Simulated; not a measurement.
# Fe2TmB2, PBE: a self-consistent calculation at fixed positions

Program: an electronic-structure code (development build), plane waves with its own PAW datasets. The cell is a known structure type with other elements put in, at an estimated volume. It was generated, and needn't be a real material.

## Input

Lengths are in Å, energies in eV and positions fractional. Keys for the starting density, mixing and convergence are left out.

```yaml
crystal:
  lattice:
    - [0.0, 3.456225, 0.0]
    - [3.456225, 0.0, 0.0]
    - [1.728113, 1.728113, -4.656547]
  atoms:
    - { symbol: Fe, position: [0.75, 0.25, 0.5] }
    - { symbol: Fe, position: [0.25, 0.75, 0.5] }
    - { symbol: Tm, position: [0.0, 0.0, 0.0] }
    - { symbol: B, position: [0.375, 0.375, 0.25] }
    - { symbol: B, position: [0.625, 0.625, 0.75] }
kpoints:
  mp_grid: { grid: [6, 6, 4], shift: [0.0, 0.0, 0.5] }
magnetization:
  spin_polarized: false
scf:
  occupations: { method: fermi_dirac }
  lower_state_search: "off"
hamiltonian:
  pseudopotentials: { kind: paw }
  xc: pbe
basis:
  ecutwfc: 420
```

## Result

- Free energy: -22185.7300 eV per cell, -4437.1460 eV per atom (its zero depends on the PAW datasets)
- Energy extrapolated to zero smearing: -22185.4947 eV per cell
- Valence electrons: 61
- k-points at the start of the run: 42
- Spin: not polarised

Electrons near each atom are the smooth valence density's integral over a sphere (radii in Å: Fe 1.40, Tm 1.40, B 1.15). The spheres may overlap, only waves up to 11 Å⁻¹ are summed, and the values aren't ionic charges.

| Atom | Electrons |
|---|---|
| Fe 1 | 16.50 |
| Fe 2 | 16.50 |
| Tm 3 | 21.11 |
| B 4 | 3.00 |
| B 5 | 3.00 |

Long-wave Fourier components of the smooth valence density, as its integral over the cell times exp(-iG·r), in electrons:

| h k l | d, Å | Re | Im |
|---|---|---|---|
| 0 0 1 | 4.657 | -8.40 | 0.00 |
| 0 1 0 | 3.240 | 14.3 | 0.00 |
| 0 1 1 | 3.240 | 14.3 | 0.00 |
| 1 0 0 | 3.240 | 14.3 | 0.00 |
| 1 0 1 | 3.240 | 14.3 | 0.00 |
| 1 1 1 | 2.444 | -4.35 | 0.00 |
| 1 -1 0 | 2.444 | -4.35 | 0.00 |
| 0 0 2 | 2.328 | 30.6 | 0.00 |
| 0 1 2 | 2.309 | 14.3 | 0.00 |
| 0 1 -1 | 2.309 | 14.3 | 0.00 |
| 1 0 2 | 2.309 | 14.3 | 0.00 |
| 1 0 -1 | 2.309 | 14.3 | 0.00 |
| 1 1 2 | 2.164 | 30.4 | 0.00 |
| 1 1 0 | 2.164 | 30.4 | 0.00 |

This state isn't known to be the ground state.
